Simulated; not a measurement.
# NdS2Rb, PBE0: a self-consistent calculation at fixed positions

Program: an electronic-structure code (development build), plane waves with its own PAW datasets. The cell is a known structure type with other elements put in, at an estimated volume. It was generated, and needn't be a real material.

## Input

Lengths are in Å, energies in eV and positions fractional. Keys for the starting density, mixing and convergence are left out.

```yaml
crystal:
  lattice:
    - [4.155242, 0.0, 0.0]
    - [-2.077621, 3.598552, 0.0]
    - [-2.077621, 1.199517, 7.513427]
  atoms:
    - { symbol: Nd, position: [0.5, 0.5, 0.5], spin: 3.0 }
    - { symbol: S, position: [0.2329, 0.7671, 0.6987] }
    - { symbol: S, position: [0.7671, 0.2329, 0.3013] }
    - { symbol: Rb, position: [0.0, 0.0, 0.0] }
kpoints:
  mp_grid: { grid: [3, 3, 1], shift: [0, 0, 0] }
magnetization:
  spin_polarized: true
scf:
  occupations: { method: cold, width: 0.0133 }
hamiltonian:
  pseudopotentials: { kind: paw }
  xc: pbe0
basis:
  ecutwfc: 420
```

## Result

The hybrid ran on the mesh above. Its free energy and density were then corrected to a 5×5×3 mesh, by adding the change that a PBE run showed between the two meshes.

- Free energy: -12415.8339 eV per cell, -3103.9585 eV per atom (its zero depends on the PAW datasets)
- Valence electrons: 35
- Spin: collinear
- Total spin moment of the cell: about 3.0 μB

Electrons near each atom are the smooth valence density's integral over a sphere (radii in Å: Nd 1.40, S 1.32, Rb 1.40). The spheres may overlap, only waves up to 11 Å⁻¹ are summed, and the values aren't ionic charges. The spin moments are the program's own, from other spheres that don't overlap.

| Atom | Electrons | Spin moment, μB |
|---|---|---|
| Nd 1 | 11.39 | 2.99 |
| S 2 | 5.42 | -0.03 |
| S 3 | 5.42 | -0.03 |
| Rb 4 | 7.49 | 0.00 |

Long-wave Fourier components of the smooth valence density, as its integral over the cell times exp(-iG·r), in electrons:

| h k l | d, Å | Re | Im |
|---|---|---|---|
| 0 0 1 | 7.513 | -7.75 | 0.00 |
| 0 0 2 | 3.757 | 7.56 | 0.00 |
| 0 1 0 | 3.554 | -1.94 | 0.00 |
| 1 -1 -1 | 3.554 | -1.94 | 0.00 |
| 1 0 0 | 3.554 | -1.94 | 0.00 |
| 0 1 1 | 3.428 | 5.89 | 0.00 |
| 1 -1 0 | 3.428 | 5.89 | 0.00 |
| 1 0 -1 | 3.428 | 5.89 | 0.00 |
| 0 1 -1 | 3.033 | 15.9 | 0.00 |
| 1 0 1 | 3.033 | 15.9 | 0.00 |
| 1 -1 -2 | 3.033 | 15.9 | 0.00 |
| 0 1 2 | 2.812 | 0.29 | 0.00 |
| 1 0 -2 | 2.812 | 0.29 | 0.00 |
| 1 -1 1 | 2.812 | 0.29 | 0.00 |

This state isn't known to be the ground state. A hybrid can settle in a wrong state on a partly filled d or f shell, so these values are doubtful.
